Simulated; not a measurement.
# B2Ag2Se2F2, r2SCAN: a self-consistent calculation at fixed positions

Program: an electronic-structure code (development build), plane waves with its own PAW datasets. The cell is a known structure type with other elements put in, at an estimated volume. It was generated, and needn't be a real material.

## Input

Lengths are in Å, energies in eV and positions fractional. Keys for the starting density, mixing and convergence are left out.

```yaml
crystal:
  lattice:
    - [3.671335, 0.0, 0.0]
    - [0.0, 3.671335, 0.0]
    - [0.0, 0.0, 8.146671]
  atoms:
    - { symbol: B, position: [0.25, 0.25, 0.34758] }
    - { symbol: B, position: [0.75, 0.75, 0.65242] }
    - { symbol: Ag, position: [0.75, 0.25, 0.0] }
    - { symbol: Ag, position: [0.25, 0.75, 0.0] }
    - { symbol: Se, position: [0.75, 0.75, 0.1968] }
    - { symbol: Se, position: [0.25, 0.25, 0.8032] }
    - { symbol: F, position: [0.75, 0.25, 0.5] }
    - { symbol: F, position: [0.25, 0.75, 0.5] }
kpoints:
  mp_grid: { grid: [5, 5, 3], shift: [0.0, 0.0, 0.5] }
magnetization:
  spin_polarized: false
scf:
  occupations: { method: fermi_dirac }
  lower_state_search: "off"
hamiltonian:
  pseudopotentials: { kind: paw }
  xc: r2scan
basis:
  ecutwfc: 500
```

## Result

- Free energy: -28085.0624 eV per cell, -3510.6328 eV per atom (its zero depends on the PAW datasets)
- Energy extrapolated to zero smearing: -28085.0115 eV per cell
- Valence electrons: 90
- k-points at the start of the run: 12
- Spin: not polarised

Electrons near each atom are the smooth valence density's integral over a sphere (radii in Å: B 1.15, Ag 1.40, Se 1.40, F 0.96). The spheres may overlap, only waves up to 11 Å⁻¹ are summed, and the values aren't ionic charges.

| Atom | Electrons |
|---|---|
| B 1 | 1.90 |
| B 2 | 1.90 |
| Ag 3 | 18.73 |
| Ag 4 | 18.73 |
| Se 5 | 15.29 |
| Se 6 | 15.29 |
| F 7 | 6.63 |
| F 8 | 6.63 |

Long-wave Fourier components of the smooth valence density, as its integral over the cell times exp(-iG·r), in electrons:

| h k l | d, Å | Re | Im |
|---|---|---|---|
| 0 0 1 | 8.147 | 28.9 | 0.00 |
| 0 0 2 | 4.073 | 20.9 | 0.00 |
| 0 1 1 | 3.347 | 19.6 | 0.00 |
| 0 1 -1 | 3.347 | -19.6 | 0.00 |
| 1 0 1 | 3.347 | 19.6 | 0.00 |
| 1 0 -1 | 3.347 | -19.6 | 0.00 |
| 0 1 2 | 2.727 | 14.2 | 0.00 |
| 0 1 -2 | 2.727 | -14.2 | 0.00 |
| 1 0 2 | 2.727 | 14.2 | 0.00 |
| 1 0 -2 | 2.727 | -14.2 | 0.00 |
| 0 0 3 | 2.716 | -2.23 | 0.00 |
| 1 1 0 | 2.596 | 11.2 | 0.00 |
| 1 -1 0 | 2.596 | -11.2 | 0.00 |
| 1 1 1 | 2.474 | 6.25 | 0.00 |

This state isn't known to be the ground state.
